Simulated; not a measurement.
# Ti2Rh6Sb4Au2Pr2, PBE: a self-consistent calculation at fixed positions

Program: an electronic-structure code (development build), plane waves with its own PAW datasets. The cell is a stack of two films. It was generated, and needn't be a real material.

## Input

Lengths are in Å, energies in eV and positions fractional. Keys for the starting density, mixing and convergence are left out.

```yaml
crystal:
  lattice:
    - [4.062642, 0.11901, 0.036966]
    - [-0.11901, -4.147978, 0.00594]
    - [0.173061, -0.02781, 19.054929]
  atoms:
    - { symbol: Ti, position: [0.644636, 0.253149, 0.0499] }
    - { symbol: Ti, position: [0.619283, 0.209767, 0.205831] }
    - { symbol: Rh, position: [0.071718, 0.204397, 0.125438] }
    - { symbol: Rh, position: [0.213522, 0.170446, 0.308312] }
    - { symbol: Rh, position: [0.693641, 0.763275, 0.121669] }
    - { symbol: Rh, position: [0.639686, 0.775733, 0.299594] }
    - { symbol: Rh, position: [0.162578, 0.681963, 0.038574] }
    - { symbol: Rh, position: [0.081358, 0.709263, 0.225856] }
    - { symbol: Sb, position: [0.444219, 0.907556, 0.426975] }
    - { symbol: Sb, position: [0.957894, 0.422017, 0.839729] }
    - { symbol: Au, position: [0.485836, 0.440465, 0.634548] }
    - { symbol: Au, position: [0.919752, 0.987236, 0.624546] }
    - { symbol: Pr, position: [0.326452, 0.9056, 0.766873] }
    - { symbol: Pr, position: [0.930813, 0.446358, 0.465692] }
    - { symbol: Sb, position: [0.378391, 0.435256, 0.923024] }
    - { symbol: Sb, position: [0.932369, 0.954929, 0.940403] }
kpoints:
  mp_grid: { grid: [5, 4, 1], shift: [0.5, 0.0, 0.0] }
magnetization:
  spin_polarized: false
scf:
  occupations: { method: fermi_dirac }
  lower_state_search: "off"
hamiltonian:
  pseudopotentials: { kind: paw }
  xc: pbe
basis:
  ecutwfc: 420
```

## Result

- Free energy: -109518.4473 eV per cell, -6844.9030 eV per atom (its zero depends on the PAW datasets)
- Energy extrapolated to zero smearing: -109517.8184 eV per cell
- Valence electrons: 250
- k-points at the start of the run: 11
- Spin: not polarised

Electrons near each atom are the smooth valence density's integral over a sphere (radii in Å: Ti 1.40, Rh 1.40, Sb 1.40, Au 1.40, Pr 1.40). The spheres may overlap, only waves up to 11 Å⁻¹ are summed, and the values aren't ionic charges.

| Atom | Electrons |
|---|---|
| Ti 1 | 11.44 |
| Ti 2 | 11.27 |
| Rh 3 | 16.79 |
| Rh 4 | 16.32 |
| Rh 5 | 16.77 |
| Rh 6 | 16.54 |
| Rh 7 | 16.68 |
| Rh 8 | 16.53 |
| Sb 9 | 13.41 |
| Sb 10 | 13.70 |
| Au 11 | 17.75 |
| Au 12 | 17.75 |
| Pr 13 | 10.49 |
| Pr 14 | 10.48 |
| Sb 15 | 13.69 |
| Sb 16 | 13.55 |

Long-wave Fourier components of the smooth valence density, as its integral over the cell times exp(-iG·r), in electrons:

| h k l | d, Å | Re | Im |
|---|---|---|---|
| 0 0 1 | 19.052 | 30.8 | -35.5 |
| 0 0 2 | 9.526 | -8.21 | -20.6 |
| 0 0 3 | 6.351 | 14.0 | 14.9 |
| 0 0 4 | 4.763 | -26.0 | -0.61 |
| 0 1 0 | 4.143 | 6.55 | 6.32 |
| 1 0 0 | 4.057 | 12.2 | -2.54 |
| 0 1 1 | 4.051 | 1.36 | -13.8 |
| 0 1 -1 | 4.045 | -22.8 | 13.5 |
| 1 0 1 | 3.983 | 20.8 | -1.11 |
| 1 0 -1 | 3.953 | 15.6 | -4.27 |
| 0 0 5 | 3.811 | -5.57 | -34.5 |
| 0 1 2 | 3.804 | -11.3 | -4.91 |
| 0 1 -2 | 3.794 | -6.66 | -0.62 |
| 1 0 2 | 3.757 | 21.9 | -0.74 |

This state isn't known to be the ground state.
